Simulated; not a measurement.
# Pd2Sc2, r2SCAN: a self-consistent calculation at fixed positions

Program: an electronic-structure code (development build), plane waves with its own PAW datasets. The cell is disordered. It was generated, and needn't be a real material.

## Input

Lengths are in Å, energies in eV and positions fractional. Keys for the starting density, mixing and convergence are left out.

```yaml
crystal:
  lattice:
    - [3.53338, -0.000193, -0.304642]
    - [0.57057, 4.582277, -1.035025]
    - [0.061527, 0.070978, 4.94361]
  atoms:
    - { symbol: Pd, position: [0.806509, 0.749899, 0.227223] }
    - { symbol: Pd, position: [0.92877, 0.214932, 0.646217] }
    - { symbol: Sc, position: [0.352785, 0.665692, 0.63578] }
    - { symbol: Sc, position: [0.45677, 0.255433, 0.082444] }
kpoints:
  mp_grid: { grid: [5, 4, 4], shift: [0.0, 0.0, 0.0] }
magnetization:
  spin_polarized: false
scf:
  occupations: { method: fermi_dirac }
  lower_state_search: "off"
hamiltonian:
  pseudopotentials: { kind: paw }
  xc: r2scan
basis:
  ecutwfc: 500
```

## Result

- Free energy: -18255.2144 eV per cell, -4563.8036 eV per atom (its zero depends on the PAW datasets)
- Energy extrapolated to zero smearing: -18255.1652 eV per cell
- Valence electrons: 58
- k-points at the start of the run: 42
- Spin: not polarised

Electrons near each atom are the smooth valence density's integral over a sphere (radii in Å: Pd 1.40, Sc 1.40). The spheres may overlap, only waves up to 11 Å⁻¹ are summed, and the values aren't ionic charges.

| Atom | Electrons |
|---|---|
| Pd 1 | 17.32 |
| Pd 2 | 17.36 |
| Sc 3 | 9.49 |
| Sc 4 | 9.48 |

Long-wave Fourier components of the smooth valence density, as its integral over the cell times exp(-iG·r), in electrons:

| h k l | d, Å | Re | Im |
|---|---|---|---|
| 0 0 1 | 4.836 | -5.22 | -0.75 |
| 0 1 0 | 4.596 | -1.29 | -0.77 |
| 0 1 -1 | 3.714 | -15.0 | -0.36 |
| 1 0 0 | 3.508 | 5.25 | 10.4 |
| 0 1 1 | 3.047 | 14.0 | -0.67 |
| 1 1 0 | 2.977 | 0.98 | 0.19 |
| 1 0 -1 | 2.905 | -17.8 | -4.08 |
| 1 0 1 | 2.779 | 1.15 | 4.60 |
| 1 1 -1 | 2.747 | -24.1 | -9.31 |
| 1 -1 0 | 2.632 | 6.89 | 6.28 |
| 0 0 2 | 2.418 | -9.68 | -21.2 |
| 1 -1 1 | 2.390 | -11.2 | -25.7 |
| 1 1 1 | 2.366 | 2.78 | 26.9 |
| 0 1 -2 | 2.336 | 5.75 | -10.1 |

This state isn't known to be the ground state.
